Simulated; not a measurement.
# N2In4F2, PBEsol: a self-consistent calculation at fixed positions

Program: an electronic-structure code (development build), plane waves with its own PAW datasets. The cell is a known structure type with other elements put in, at an estimated volume, with no exact symmetry. It was generated, and needn't be a real material.

## Input

Lengths are in Å, energies in eV and positions fractional. Keys for the starting density, mixing and convergence are left out.

```yaml
crystal:
  lattice:
    - [0.00754313, 4.74384331, -0.06177488]
    - [4.74931738, 0.00754313, -0.00170755]
    - [2.3804776, 2.44978955, -5.73204344]
  atoms:
    - { symbol: "N", position: [0.511464, 0.47419, 0.011929] }
    - { symbol: "N", position: [0.235815, 0.737307, 0.506597] }
    - { symbol: In, position: [0.147789, 0.168371, 0.682384] }
    - { symbol: In, position: [0.898889, 0.40435, 0.176688] }
    - { symbol: In, position: [0.578672, 0.082869, 0.827888] }
    - { symbol: In, position: [0.824272, 0.825888, 0.342712] }
    - { symbol: F, position: [0.008033, 0.000682, 0.995372] }
    - { symbol: F, position: [0.728432, 0.236546, 0.517988] }
kpoints:
  mp_grid: { grid: [4, 4, 3], shift: [0.0, 0.0, 0.5] }
magnetization:
  spin_polarized: false
scf:
  occupations: { method: cold, width: 0.2931 }
  lower_state_search: "off"
hamiltonian:
  pseudopotentials: { kind: paw }
  xc: pbesol
basis:
  ecutwfc: 420
```

## Result

- Free energy: -24445.8596 eV per cell, -3055.7324 eV per atom (its zero depends on the PAW datasets)
- Energy extrapolated to zero smearing: -24445.8619 eV per cell
- Valence electrons: 76
- k-points at the start of the run: 26
- Spin: not polarised

Electrons near each atom are the smooth valence density's integral over a sphere (radii in Å: N 1.02, In 1.40, F 0.96). The spheres may overlap, only waves up to 11 Å⁻¹ are summed, and the values aren't ionic charges.

| Atom | Electrons |
|---|---|
| N 1 | 4.37 |
| N 2 | 4.37 |
| In 3 | 12.11 |
| In 4 | 11.78 |
| In 5 | 12.16 |
| In 6 | 11.73 |
| F 7 | 6.92 |
| F 8 | 6.95 |

Long-wave Fourier components of the smooth valence density, as its integral over the cell times exp(-iG·r), in electrons:

| h k l | d, Å | Re | Im |
|---|---|---|---|
| 0 0 1 | 5.699 | -0.48 | 1.40 |
| 1 0 1 | 4.420 | 11.9 | -11.1 |
| 0 1 1 | 4.385 | 12.4 | 10.9 |
| 0 1 0 | 4.383 | 11.7 | -12.7 |
| 1 0 0 | 4.339 | 10.8 | 13.0 |
| 1 1 1 | 3.361 | 0.14 | -2.26 |
| 1 -1 0 | 3.351 | -0.15 | -0.76 |
| 1 0 2 | 3.003 | -11.9 | -11.2 |
| 0 1 2 | 2.968 | -13.6 | 15.2 |
| 0 1 -1 | 2.966 | -12.5 | -15.3 |
| 1 0 -1 | 2.928 | -12.9 | 9.86 |
| 1 1 2 | 2.919 | 3.20 | -0.15 |
| 1 -1 1 | 2.911 | 2.39 | -1.55 |
| 1 1 0 | 2.872 | 3.40 | 0.24 |

This state isn't known to be the ground state.
